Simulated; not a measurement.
# NdBr4, revPBE0: a self-consistent calculation at fixed positions

Program: an electronic-structure code (development build), plane waves with its own PAW datasets. The system is an isolated atom, molecule or cluster in a periodic box.

## Input

Lengths are in Å, energies in eV and positions fractional. Keys for the starting density, mixing and convergence are left out.

```yaml
crystal:
  lattice:
    - [14.570052, 0.0, 0.0]
    - [0.0, 14.570052, 0.0]
    - [0.0, 0.0, 14.570052]
  atoms:
    - { symbol: Nd, position: [0.5, 0.5, 0.5], spin: 3 }
    - { symbol: Br, position: [0.622042169, 0.622042169, 0.622042169] }
    - { symbol: Br, position: [0.622042169, 0.377957831, 0.377957831] }
    - { symbol: Br, position: [0.377957831, 0.622042169, 0.377957831] }
    - { symbol: Br, position: [0.377957831, 0.377957831, 0.622042169] }
kpoints:
  mp_grid: { grid: [1, 1, 1], shift: [0, 0, 0] }
magnetization:
  spin_polarized: true
scf:
  occupations: { method: fermi_dirac }
hamiltonian:
  pseudopotentials: { kind: paw }
  xc: revpbe0
basis:
  ecutwfc: 420
```

## Result

- Free energy: -18496.1374 eV per cell, -3699.2275 eV per atom (its zero depends on the PAW datasets)
- Valence electrons: 42
- Spin: collinear
- Total spin moment of the cell: about 2.0 μB

Electrons near each atom are the smooth valence density's integral over a sphere (radii in Å: Nd 1.40, Br 1.40). The spheres may overlap, only waves up to 11 Å⁻¹ are summed, and the values aren't ionic charges. The spin moments are the program's own, from other spheres that don't overlap.

| Atom | Electrons | Spin moment, μB |
|---|---|---|
| Nd 1 | 11.13 | 3.06 |
| Br 2 | 5.95 | -0.23 |
| Br 3 | 5.95 | -0.23 |
| Br 4 | 5.95 | -0.25 |
| Br 5 | 5.95 | -0.25 |

Long-wave Fourier components of the smooth valence density, as its integral over the cell times exp(-iG·r), in electrons:

| h k l | d, Å | Re | Im |
|---|---|---|---|
| 0 0 1 | 14.570 | -32.6 | 0.00 |
| 0 1 0 | 14.570 | -32.7 | 0.00 |
| 1 0 0 | 14.570 | -32.7 | 0.01 |
| 0 1 1 | 10.303 | 26.0 | 0.00 |
| 0 1 -1 | 10.303 | 26.1 | 0.00 |
| 1 0 1 | 10.303 | 26.0 | -0.01 |
| 1 0 -1 | 10.303 | 26.0 | -0.01 |
| 1 1 0 | 10.303 | 26.1 | -0.01 |
| 1 -1 0 | 10.303 | 26.1 | -0.01 |
| 1 1 1 | 8.412 | -21.3 | -8.49 |
| 1 1 -1 | 8.412 | -21.4 | 8.52 |
| 1 -1 1 | 8.412 | -21.4 | 8.52 |
| 1 -1 -1 | 8.412 | -21.3 | -8.49 |
| 0 0 2 | 7.285 | 12.4 | 0.00 |

This state isn't known to be the ground state.
